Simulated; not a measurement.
# K5CeS, PBE +U: a self-consistent calculation at fixed positions

Program: an electronic-structure code (development build), plane waves with its own PAW datasets. The cell is a crystal's, with a point defect. It was generated, and needn't be a real material.

## Input

Lengths are in Å, energies in eV and positions fractional. Keys for the starting density, mixing and convergence are left out.

```yaml
crystal:
  lattice:
    - [3.463698, 6.283608, 0.146213]
    - [-3.577029, 6.349039, 0.061458]
    - [0.070917, 0.100324, 5.758662]
  atoms:
    - { symbol: K, position: [0.353452, 0.323897, 0.006589] }
    - { symbol: K, position: [0.707353, 0.644787, 0.983678] }
    - { symbol: K, position: [0.47199, 0.493644, 0.476605] }
    - { symbol: K, position: [0.550747, 0.998475, 0.444469] }
    - { symbol: K, position: [0.014643, 0.440732, 0.511221] }
    - { symbol: Ce, position: [0.991728, 0.979543, 0.009787] }
    - { symbol: S, position: [0.070989, 0.749993, 0.598483] }
kpoints:
  mp_grid: { grid: [3, 3, 3], shift: [0.5, 0.0, 0.5] }
magnetization:
  spin_polarized: false
scf:
  occupations: { method: gaussian, width: 0.0549 }
hamiltonian:
  pseudopotentials: { kind: paw }
  xc: pbe
  hubbard:
    projectors: all-electron-ortho-atomic
    sites: [{ species: Ce, l: f, u_eff: 7.47 }]
total_charge: 1
basis:
  ecutwfc: 420
```

## Result

- Free energy: -15168.2626 eV per cell, -2166.8947 eV per atom (its zero depends on the PAW datasets)
- Energy extrapolated to zero smearing: -15168.2520 eV per cell
- Valence electrons: 62
- k-points at the start of the run: 14
- Spin: not polarised

Electrons near each atom are the smooth valence density's integral over a sphere (radii in Å: K 1.40, Ce 1.40, S 1.32). The spheres may overlap, only waves up to 11 Å⁻¹ are summed, and the values aren't ionic charges.

| Atom | Electrons |
|---|---|
| K 1 | 7.86 |
| K 2 | 7.85 |
| K 3 | 7.95 |
| K 4 | 7.85 |
| K 5 | 7.95 |
| Ce 6 | 9.29 |
| S 7 | 5.36 |

Eigenvalues of the Hubbard occupation matrices (for one spin):

- Ce 6 4f: 0.00 0.00 0.00 0.00 0.00 0.00 0.74

Long-wave Fourier components of the smooth valence density, as its integral over the cell times exp(-iG·r), in electrons:

| h k l | d, Å | Re | Im |
|---|---|---|---|
| 1 1 0 | 6.313 | -3.47 | 8.85 |
| 0 1 0 | 6.197 | -5.79 | 2.56 |
| 1 0 0 | 6.099 | 0.29 | -0.10 |
| 0 0 1 | 5.755 | -1.94 | -0.19 |
| 1 1 1 | 4.327 | 4.16 | -1.52 |
| 1 0 1 | 4.267 | 4.81 | 8.03 |
| 0 1 -1 | 4.228 | 9.55 | 1.63 |
| 0 1 1 | 4.207 | 3.56 | -3.07 |
| 1 1 -1 | 4.182 | 4.81 | -3.67 |
| 1 0 -1 | 4.108 | 2.98 | -2.44 |
| 1 2 0 | 3.642 | 7.41 | 7.18 |
| 2 1 0 | 3.582 | 13.0 | -6.20 |
| 1 -1 0 | 3.519 | 10.2 | -1.67 |
| 2 2 0 | 3.156 | 11.7 | 6.92 |

This state isn't known to be the ground state.
